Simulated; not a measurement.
# Fe2S4Rb2, a composed functional: a self-consistent calculation at fixed positions

Program: an electronic-structure code (development build), plane waves with its own PAW datasets. The cell is a crystal's, with a point defect. It was generated, and needn't be a real material.

## Input

Lengths are in Å, energies in eV and positions fractional. Keys for the starting density, mixing and convergence are left out.

```yaml
crystal:
  lattice:
    - [3.883382, 6.099856, -0.094176]
    - [3.723067, -6.001107, 0.012649]
    - [2.202343, 0.073788, -5.200988]
  atoms:
    - { symbol: Fe, position: [0.033195, 0.008816, 0.726656] }
    - { symbol: S, position: [0.983435, 0.016991, 0.230195] }
    - { symbol: Rb, position: [0.338208, 0.629845, 0.704056] }
    - { symbol: Rb, position: [0.648433, 0.353637, 0.26299] }
    - { symbol: Fe, position: [0.316091, 0.110434, 0.945884] }
    - { symbol: S, position: [0.919899, 0.681145, 0.601663] }
    - { symbol: S, position: [0.696384, 0.910629, 0.11661] }
    - { symbol: S, position: [0.12439, 0.345489, 0.362364] }
kpoints:
  mp_grid: { grid: [3, 3, 4], shift: [0.5, 0.5, 0.0] }
magnetization:
  spin_polarized: false
scf:
  occupations: { method: gaussian, width: 0.0724 }
  lower_state_search: "off"
hamiltonian:
  pseudopotentials: { kind: paw }
  xc: { exchange: r2scan, correlation: pbe }
total_charge: -1
basis:
  ecutwfc: 500
```

## Result

- Free energy: -19139.7180 eV per cell, -2392.4647 eV per atom (its zero depends on the PAW datasets)
- Energy extrapolated to zero smearing: -19139.7028 eV per cell
- Valence electrons: 75
- k-points at the start of the run: 19
- Spin: not polarised

Electrons near each atom are the smooth valence density's integral over a sphere (radii in Å: Fe 1.40, S 1.32, Rb 1.40). The spheres may overlap, only waves up to 11 Å⁻¹ are summed, and the values aren't ionic charges.

| Atom | Electrons |
|---|---|
| Fe 1 | 15.26 |
| S 2 | 5.34 |
| Rb 3 | 7.50 |
| Rb 4 | 7.48 |
| Fe 5 | 15.31 |
| S 6 | 5.25 |
| S 7 | 5.35 |
| S 8 | 5.25 |

Long-wave Fourier components of the smooth valence density, as its integral over the cell times exp(-iG·r), in electrons:

| h k l | d, Å | Re | Im |
|---|---|---|---|
| 1 0 0 | 6.086 | 11.7 | -12.7 |
| 1 -1 0 | 6.048 | 21.7 | -10.4 |
| 0 1 0 | 5.996 | 20.5 | -7.93 |
| 0 0 1 | 5.176 | 6.01 | 10.2 |
| 1 0 1 | 4.901 | 5.13 | 1.88 |
| 0 1 1 | 4.792 | 6.34 | 2.66 |
| 1 -1 1 | 3.967 | 6.71 | 0.54 |
| 1 -1 -1 | 3.900 | -1.67 | -18.7 |
| 1 1 1 | 3.643 | -7.42 | 2.48 |
| 2 -1 0 | 3.517 | 12.7 | -3.00 |
| 1 1 0 | 3.486 | 5.21 | -4.57 |
| 1 -2 0 | 3.465 | 30.3 | -5.52 |
| 0 1 -1 | 3.396 | 19.8 | -18.0 |
| 1 0 -1 | 3.390 | -23.2 | -15.2 |

This state isn't known to be the ground state.
